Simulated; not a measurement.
# KRh2P2, a composed functional: a self-consistent calculation at fixed positions

Program: an electronic-structure code (development build), plane waves with its own PAW datasets. The cell is strained, with displaced atoms. It was generated, and needn't be a real material.

## Input

Lengths are in Å, energies in eV and positions fractional. Keys for the starting density, mixing and convergence are left out.

```yaml
crystal:
  lattice:
    - [-0.005957, 3.949919, 0.005487]
    - [3.954109, -0.005957, -0.003783]
    - [1.9804, 1.962809, -6.6674]
  atoms:
    - { symbol: K, position: [0.001499, 0.003614, 0.000112], spin: 0.0 }
    - { symbol: Rh, position: [0.747114, 0.236323, 0.493724], spin: 1.0 }
    - { symbol: Rh, position: [0.27468, 0.750172, 0.496357], spin: 1.0 }
    - { symbol: P, position: [0.3608, 0.378362, 0.287133], spin: 0.0 }
    - { symbol: P, position: [0.639874, 0.662405, 0.713735], spin: 0.0 }
kpoints:
  mp_grid: { grid: [3, 3, 2], shift: [0, 0, 0] }
magnetization:
  spin_polarized: true
scf:
  occupations: { method: fermi_dirac }
hamiltonian:
  pseudopotentials: { kind: paw }
  xc:
    exchange: pbe
    correlation: pbe
    exx: { coeff: 0.249, omega: 0.328 }
basis:
  ecutwfc: 420
```

## Result

The hybrid ran on the mesh above. Its free energy and density were then corrected to a 5×5×3 mesh, by adding the change that a PBE run showed between the two meshes.

- Free energy: -15863.8479 eV per cell, -3172.7696 eV per atom (its zero depends on the PAW datasets)
- Valence electrons: 53
- k-points at the start of the run: 10
- Spin: collinear, with every site's spin moment under 0.01 μB

Electrons near each atom are the smooth valence density's integral over a sphere (radii in Å: K 1.40, Rh 1.40, P 1.39). The spheres may overlap, only waves up to 11 Å⁻¹ are summed, and the values aren't ionic charges.

| Atom | Electrons |
|---|---|
| K 1 | 7.84 |
| Rh 2 | 16.43 |
| Rh 3 | 16.43 |
| P 4 | 4.68 |
| P 5 | 4.60 |

Long-wave Fourier components of the smooth valence density, as its integral over the cell times exp(-iG·r), in electrons:

| h k l | d, Å | Re | Im |
|---|---|---|---|
| 0 0 1 | 6.668 | -24.9 | -0.96 |
| 0 1 1 | 3.793 | 1.52 | 0.17 |
| 1 0 0 | 3.790 | 0.49 | 0.11 |
| 0 1 0 | 3.789 | 3.85 | 0.32 |
| 1 0 1 | 3.784 | 5.27 | -0.13 |
| 0 0 2 | 3.334 | 24.7 | 1.45 |
| 0 1 2 | 2.957 | 9.15 | -0.37 |
| 1 0 -1 | 2.957 | 9.53 | -0.21 |
| 0 1 -1 | 2.952 | 7.10 | -0.48 |
| 1 0 2 | 2.949 | 5.72 | -0.06 |
| 1 -1 0 | 2.799 | -12.3 | 2.70 |
| 1 1 1 | 2.790 | -12.2 | -0.67 |
| 1 -1 -1 | 2.584 | 22.3 | -2.65 |
| 1 -1 1 | 2.578 | 22.2 | -1.52 |

This state isn't known to be the ground state.
